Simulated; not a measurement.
# Sb2Na2F12C, r2SCAN: a self-consistent calculation at fixed positions

Program: an electronic-structure code (development build), plane waves with its own PAW datasets. The cell is a crystal's, with a point defect. It was generated, and needn't be a real material.

## Input

Lengths are in Å, energies in eV and positions fractional. Keys for the starting density, mixing and convergence are left out.

```yaml
crystal:
  lattice:
    - [-3.967684, -0.146443, 4.053515]
    - [3.975023, -0.081418, 4.060854]
    - [0.065025, 8.180785, -0.227861]
  atoms:
    - { symbol: Sb, position: [0.000403, 0.013979, 0.996098] }
    - { symbol: Sb, position: [0.521413, 0.493747, 0.461009] }
    - { symbol: Na, position: [0.03614, 0.994986, 0.496578] }
    - { symbol: Na, position: [0.481842, 0.494575, 0.971001] }
    - { symbol: F, position: [0.293478, 0.725058, 0.489736] }
    - { symbol: F, position: [0.792401, 0.236607, 0.00262] }
    - { symbol: F, position: [0.993388, 0.98533, 0.217518] }
    - { symbol: F, position: [0.479854, 0.523712, 0.740393] }
    - { symbol: F, position: [0.232275, 0.78333, 0.969168] }
    - { symbol: F, position: [0.689306, 0.257186, 0.504138] }
    - { symbol: F, position: [0.019755, 0.000145, 0.768447] }
    - { symbol: F, position: [0.502035, 0.481432, 0.269337] }
    - { symbol: F, position: [0.228965, 0.219875, 0.982728] }
    - { symbol: F, position: [0.710847, 0.717679, 0.506526] }
    - { symbol: F, position: [0.256823, 0.221013, 0.461034] }
    - { symbol: F, position: [0.777014, 0.795529, 0.997067] }
    - { symbol: C, position: [0.53171, 0.000462, 0.708051] }
kpoints:
  mp_grid: { grid: [3, 3, 3], shift: [0.5, 0.5, 0.0] }
magnetization:
  spin_polarized: false
scf:
  occupations: { method: fermi_dirac, width: 0.0488 }
  lower_state_search: "off"
hamiltonian:
  pseudopotentials: { kind: paw }
  xc: r2scan
total_charge: 2
basis:
  ecutwfc: 500
```

## Result

- Free energy: -25938.8737 eV per cell, -1525.8161 eV per atom (its zero depends on the PAW datasets)
- Energy extrapolated to zero smearing: -25938.8682 eV per cell
- Valence electrons: 134
- k-points at the start of the run: 14
- Spin: not polarised

Electrons near each atom are the smooth valence density's integral over a sphere (radii in Å: Sb 1.40, Na 1.40, F 0.96, C 1.06). The spheres may overlap, only waves up to 11 Å⁻¹ are summed, and the values aren't ionic charges.

| Atom | Electrons |
|---|---|
| Sb 1 | 15.54 |
| Sb 2 | 16.22 |
| Na 3 | 8.78 |
| Na 4 | 8.70 |
| F 5 | 6.77 |
| F 6 | 6.89 |
| F 7 | 6.80 |
| F 8 | 6.60 |
| F 9 | 6.78 |
| F 10 | 6.91 |
| F 11 | 6.74 |
| F 12 | 7.05 |
| F 13 | 6.84 |
| F 14 | 6.87 |
| F 15 | 6.65 |
| F 16 | 6.79 |
| C 17 | 2.40 |

Long-wave Fourier components of the smooth valence density, as its integral over the cell times exp(-iG·r), in electrons:

| h k l | d, Å | Re | Im |
|---|---|---|---|
| 0 0 1 | 8.170 | 0.59 | 2.23 |
| 0 1 0 | 5.680 | 6.55 | -1.07 |
| 1 0 0 | 5.665 | -4.37 | -2.67 |
| 1 0 -1 | 4.770 | 19.7 | 0.20 |
| 0 1 -1 | 4.725 | 18.7 | -5.25 |
| 0 1 1 | 4.604 | 12.3 | 2.59 |
| 1 0 1 | 4.549 | 22.2 | -1.15 |
| 0 0 2 | 4.085 | 56.0 | 13.4 |
| 1 1 0 | 4.052 | 58.4 | -4.43 |
| 1 -1 0 | 3.971 | 58.2 | -2.45 |
| 1 1 -1 | 3.714 | 0.37 | 5.17 |
| 1 -1 -1 | 3.595 | 4.34 | 10.4 |
| 1 1 1 | 3.552 | 3.36 | 2.07 |
| 1 -1 1 | 3.549 | -0.86 | 1.97 |

This state isn't known to be the ground state.
